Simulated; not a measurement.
# BrH3Ba2, PBE: a self-consistent calculation at fixed positions

Program: an electronic-structure code (development build), plane waves with its own PAW datasets. The cell is strained, with displaced atoms. It was generated, and needn't be a real material.

## Input

Lengths are in Å, energies in eV and positions fractional. Keys for the starting density, mixing and convergence are left out.

```yaml
crystal:
  lattice:
    - [2.101052, 3.647822, 0.00999]
    - [-2.212911, 3.712404, -0.117318]
    - [0.215886, -0.105079, 7.467372]
  atoms:
    - { symbol: Br, position: [0.056458, 0.984389, 0.496589] }
    - { symbol: H, position: [0.349185, 0.341969, 0.112188] }
    - { symbol: H, position: [0.671969, 0.599459, 0.841071] }
    - { symbol: H, position: [0.011338, 0.962833, 0.988928] }
    - { symbol: Ba, position: [0.317906, 0.291421, 0.785005] }
    - { symbol: Ba, position: [0.627367, 0.691003, 0.172304] }
kpoints:
  mp_grid: { grid: [5, 5, 3], shift: [0.0, 0.5, 0.0] }
magnetization:
  spin_polarized: false
scf:
  occupations: { method: fermi_dirac }
  lower_state_search: "off"
hamiltonian:
  pseudopotentials: { kind: paw }
  xc: pbe
basis:
  ecutwfc: 420
```

## Result

- Free energy: -14735.2237 eV per cell, -2455.8706 eV per atom (its zero depends on the PAW datasets)
- Energy extrapolated to zero smearing: -14735.2237 eV per cell
- Valence electrons: 30
- k-points at the start of the run: 38
- Spin: not polarised

Electrons near each atom are the smooth valence density's integral over a sphere (radii in Å: Br 1.40, H 0.66, Ba 1.40). The spheres may overlap, only waves up to 11 Å⁻¹ are summed, and the values aren't ionic charges.

| Atom | Electrons |
|---|---|
| Br 1 | 6.16 |
| H 2 | 0.68 |
| H 3 | 0.68 |
| H 4 | 0.62 |
| Ba 5 | 7.43 |
| Ba 6 | 7.42 |

Long-wave Fourier components of the smooth valence density, as the integral over the cell of the density times exp(-iG·r), in electrons:

| h k l | d, Å | Re | Im |
|---|---|---|---|
| 0 0 1 | 7.456 | 1.88 | 0.91 |
| 0 1 0 | 3.765 | 0.64 | 0.20 |
| 0 0 2 | 3.728 | -2.39 | -1.73 |
| 1 1 0 | 3.678 | -1.38 | -2.22 |
| 1 0 0 | 3.671 | -1.63 | -2.30 |
| 0 1 -1 | 3.451 | -11.2 | 0.55 |
| 1 0 1 | 3.341 | 0.40 | 2.43 |
| 1 1 -1 | 3.335 | 0.28 | 1.49 |
| 0 1 1 | 3.277 | 2.00 | 0.47 |
| 1 1 1 | 3.263 | -8.54 | -1.40 |
| 1 0 -1 | 3.248 | -9.37 | 0.73 |
| 0 1 -2 | 2.739 | 2.31 | 0.52 |
| 1 0 2 | 2.663 | 6.43 | 1.28 |
| 1 1 -2 | 2.655 | 6.72 | -0.63 |

This state isn't known to be the ground state.
